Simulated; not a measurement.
# Si4Nb4Ir4, PBE: a self-consistent calculation at fixed positions

Program: an electronic-structure code (development build), plane waves with its own PAW datasets. The cell is strained, with displaced atoms. It was generated, and needn't be a real material.

## Input

Lengths are in Å, energies in eV and positions fractional. Keys for the starting density, mixing and convergence are left out.

```yaml
crystal:
  lattice:
    - [6.37696, -3.4e-05, 0.000163]
    - [-2.0e-05, 3.773746, -5.5e-05]
    - [0.000185, -0.000105, 7.236575]
  atoms:
    - { symbol: Si, position: [0.697611, 0.232081, 0.37743] }
    - { symbol: Si, position: [0.775315, 0.734664, 0.869494] }
    - { symbol: Si, position: [0.223322, 0.259084, 0.105665] }
    - { symbol: Si, position: [0.249291, 0.741441, 0.607243] }
    - { symbol: Nb, position: [0.947861, 0.237798, 0.66091] }
    - { symbol: Nb, position: [0.51112, 0.763608, 0.176184] }
    - { symbol: Nb, position: [0.486956, 0.245923, 0.838749] }
    - { symbol: Nb, position: [0.011992, 0.717685, 0.331787] }
    - { symbol: Ir, position: [0.357299, 0.270505, 0.413141] }
    - { symbol: Ir, position: [0.159095, 0.743645, 0.938721] }
    - { symbol: Ir, position: [0.847831, 0.243481, 0.082933] }
    - { symbol: Ir, position: [0.619101, 0.741016, 0.559938] }
kpoints:
  mp_grid: { grid: [3, 5, 3], shift: [0.0, 0.0, 0.5] }
magnetization:
  spin_polarized: false
scf:
  occupations: { method: fermi_dirac }
  lower_state_search: "off"
hamiltonian:
  pseudopotentials: { kind: paw }
  xc: pbe
basis:
  ecutwfc: 420
```

## Result

- Free energy: -68502.1261 eV per cell, -5708.5105 eV per atom (its zero depends on the PAW datasets)
- Energy extrapolated to zero smearing: -68502.0456 eV per cell
- Valence electrons: 136
- k-points at the start of the run: 23
- Spin: not polarised

Electrons near each atom are the smooth valence density's integral over a sphere (radii in Å: Si 1.40, Nb 1.40, Ir 1.40). The spheres may overlap, only waves up to 11 Å⁻¹ are summed, and the values aren't ionic charges.

| Atom | Electrons |
|---|---|
| Si 1 | 4.76 |
| Si 2 | 4.11 |
| Si 3 | 4.61 |
| Si 4 | 4.17 |
| Nb 5 | 11.41 |
| Nb 6 | 11.52 |
| Nb 7 | 11.41 |
| Nb 8 | 11.43 |
| Ir 9 | 16.60 |
| Ir 10 | 16.44 |
| Ir 11 | 16.38 |
| Ir 12 | 16.51 |

Long-wave Fourier components of the smooth valence density, as the integral over the cell of the density times exp(-iG·r), in electrons:

| h k l | d, Å | Re | Im |
|---|---|---|---|
| 0 0 1 | 7.237 | -0.47 | -4.89 |
| 1 0 0 | 6.377 | -4.14 | 0.57 |
| 1 0 1 | 4.785 | 10.7 | -1.98 |
| 1 0 -1 | 4.784 | 13.2 | -1.97 |
| 0 1 0 | 3.774 | -2.52 | -0.14 |
| 0 0 2 | 3.618 | 12.7 | 0.96 |
| 0 1 -1 | 3.346 | -0.48 | -2.08 |
| 0 1 1 | 3.346 | 5.27 | 0.56 |
| 1 -1 0 | 3.248 | -4.53 | 2.81 |
| 1 1 0 | 3.248 | 3.43 | 1.00 |
| 2 0 0 | 3.188 | 12.9 | 2.76 |
| 1 0 2 | 3.147 | 23.5 | -5.00 |
| 1 0 -2 | 3.147 | -24.8 | 0.95 |
| 1 -1 1 | 2.963 | -23.0 | -2.36 |

This state isn't known to be the ground state.
